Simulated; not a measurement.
# F6IYRb2, a composed functional: a self-consistent calculation at fixed positions

Program: an electronic-structure code (development build), plane waves with its own PAW datasets. The cell is a crystal's, with a point defect. It was generated, and needn't be a real material.

## Input

Lengths are in Å, energies in eV and positions fractional. Keys for the starting density, mixing and convergence are left out.

```yaml
crystal:
  lattice:
    - [-0.132573, 4.601227, 4.45]
    - [4.500772, -0.128164, 4.44559]
    - [4.386739, 4.482785, -0.014131]
  atoms:
    - { symbol: F, position: [0.747071, 0.230483, 0.256148] }
    - { symbol: F, position: [0.238932, 0.77786, 0.250868] }
    - { symbol: F, position: [0.274234, 0.739969, 0.74873] }
    - { symbol: F, position: [0.738943, 0.270886, 0.750011] }
    - { symbol: F, position: [0.165516, 0.251504, 0.797437] }
    - { symbol: F, position: [0.713229, 0.724282, 0.310373] }
    - { symbol: I, position: [0.509031, 0.47526, 0.534222] }
    - { symbol: "Y", position: [0.01256, 0.989564, 0.985143] }
    - { symbol: Rb, position: [0.220165, 0.282585, 0.277122] }
    - { symbol: Rb, position: [0.758458, 0.779475, 0.743729] }
kpoints:
  mp_grid: { grid: [2, 2, 2], shift: [0, 0, 0] }
magnetization:
  spin_polarized: false
scf:
  occupations: { method: fermi_dirac }
hamiltonian:
  pseudopotentials: { kind: paw }
  xc:
    exchange: pbe
    correlation: pbe
    exx: { coeff: 0.148, omega: 0.32 }
basis:
  ecutwfc: 420
```

## Result

The hybrid ran on the mesh above. Its free energy and density were then corrected to a 4×4×4 mesh, by adding the change that a PBE run showed between the two meshes.

- Free energy: -22756.2502 eV per cell, -2275.6250 eV per atom (its zero depends on the PAW datasets)
- Valence electrons: 88
- k-points at the start of the run: 8
- Spin: not polarised

Electrons near each atom are the smooth valence density's integral over a sphere (radii in Å: F 0.96, I 1.40, Y 1.40, Rb 1.40). The spheres may overlap, only waves up to 11 Å⁻¹ are summed, and the values aren't ionic charges.

| Atom | Electrons |
|---|---|
| F 1 | 6.72 |
| F 2 | 6.71 |
| F 3 | 6.76 |
| F 4 | 6.77 |
| F 5 | 6.81 |
| F 6 | 6.75 |
| I 7 | 15.31 |
| Y 8 | 9.19 |
| Rb 9 | 7.45 |
| Rb 10 | 7.46 |

Long-wave Fourier components of the smooth valence density, as its integral over the cell times exp(-iG·r), in electrons:

| h k l | d, Å | Re | Im |
|---|---|---|---|
| 1 0 0 | 5.317 | -3.65 | 0.99 |
| 0 1 0 | 5.310 | -6.34 | -1.82 |
| 0 0 1 | 5.139 | -7.74 | 3.83 |
| 1 1 1 | 5.117 | -3.70 | 2.16 |
| 1 0 1 | 4.601 | 20.4 | -4.82 |
| 0 1 1 | 4.505 | 20.9 | -2.81 |
| 1 1 0 | 4.455 | 22.5 | -3.52 |
| 1 -1 0 | 3.310 | 13.3 | 1.96 |
| 0 1 -1 | 3.204 | 14.0 | 0.90 |
| 2 1 1 | 3.197 | 15.3 | -8.52 |
| 1 0 -1 | 3.174 | 15.9 | -4.17 |
| 1 2 1 | 3.161 | 13.1 | -8.06 |
| 1 1 2 | 3.135 | 12.1 | -6.00 |
| 1 -1 1 | 2.804 | -6.90 | 3.84 |

This state isn't known to be the ground state.
